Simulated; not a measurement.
# Li2Nb2O6, PBE: a self-consistent calculation at fixed positions

Program: an electronic-structure code (development build), plane waves with its own PAW datasets. The cell matches entry 2101179 of the Crystallography Open Database, at 1.022 times its volume per atom.

## Input

Lengths are in Å, energies in eV and positions fractional. Keys for the starting density, mixing and convergence are left out.

```yaml
crystal:
  lattice:
    - [2.664104, 4.614363, 0.0]
    - [-2.664104, 4.614363, 0.0]
    - [-2.664104, 1.538118, 4.649688]
  atoms:
    - { symbol: Li, position: [0.25, 0.5, 0.75] }
    - { symbol: Li, position: [0.75, 0.5, 0.25] }
    - { symbol: Nb, position: [0.0, 0.0, 0.0] }
    - { symbol: Nb, position: [0.5, 0.0, 0.5] }
    - { symbol: O, position: [0.1435, 0.1065, 0.2499] }
    - { symbol: O, position: [0.75, 0.8936, 0.2499] }
    - { symbol: O, position: [0.3564, 0.5001, 0.2499] }
    - { symbol: O, position: [0.8565, 0.8935, 0.7501] }
    - { symbol: O, position: [0.25, 0.1064, 0.7501] }
    - { symbol: O, position: [0.6436, 0.4999, 0.7501] }
kpoints:
  mp_grid: { grid: [4, 5, 4], shift: [0.0, 0.5, 0.5] }
magnetization:
  spin_polarized: false
scf:
  occupations: { method: fermi_dirac }
  lower_state_search: "off"
hamiltonian:
  pseudopotentials: { kind: paw }
  xc: pbe
basis:
  ecutwfc: 420
```

## Result

- Free energy: -12929.0564 eV per cell, -1292.9056 eV per atom (its zero depends on the PAW datasets)
- Energy extrapolated to zero smearing: -12929.0564 eV per cell
- Valence electrons: 68
- k-points at the start of the run: 40
- Spin: not polarised

Electrons near each atom are the smooth valence density's integral over a sphere (radii in Å: Li 1.40, Nb 1.40, O 0.95). The spheres may overlap, only waves up to 11 Å⁻¹ are summed, and the values aren't ionic charges.

| Atom | Electrons |
|---|---|
| Li 1 | 2.83 |
| Li 2 | 2.83 |
| Nb 3 | 11.82 |
| Nb 4 | 11.81 |
| O 5 | 5.74 |
| O 6 | 5.74 |
| O 7 | 5.74 |
| O 8 | 5.74 |
| O 9 | 5.74 |
| O 10 | 5.74 |

Long-wave Fourier components of the smooth valence density, as its integral over the cell times exp(-iG·r), in electrons:

| h k l | d, Å | Re | Im |
|---|---|---|---|
| 0 0 1 | 4.650 | 0.02 | 0.00 |
| 0 1 0 | 3.848 | 18.1 | 0.00 |
| 1 0 -1 | 3.848 | 18.1 | 0.00 |
| 1 1 1 | 3.848 | 18.1 | 0.00 |
| 0 1 2 | 2.782 | 10.8 | 0.00 |
| 1 0 1 | 2.782 | 10.8 | 0.00 |
| 1 1 -1 | 2.782 | 10.8 | 0.00 |
| 1 2 1 | 2.664 | 3.84 | 0.00 |
| 1 -1 -1 | 2.664 | 3.84 | 0.00 |
| 2 1 0 | 2.664 | 3.84 | 0.00 |
| 0 0 2 | 2.325 | -15.6 | 0.00 |
| 1 2 0 | 2.312 | -16.1 | 0.00 |
| 1 -1 0 | 2.312 | 16.0 | 0.00 |
| 1 -1 -2 | 2.312 | -16.1 | 0.00 |

This state isn't known to be the ground state.
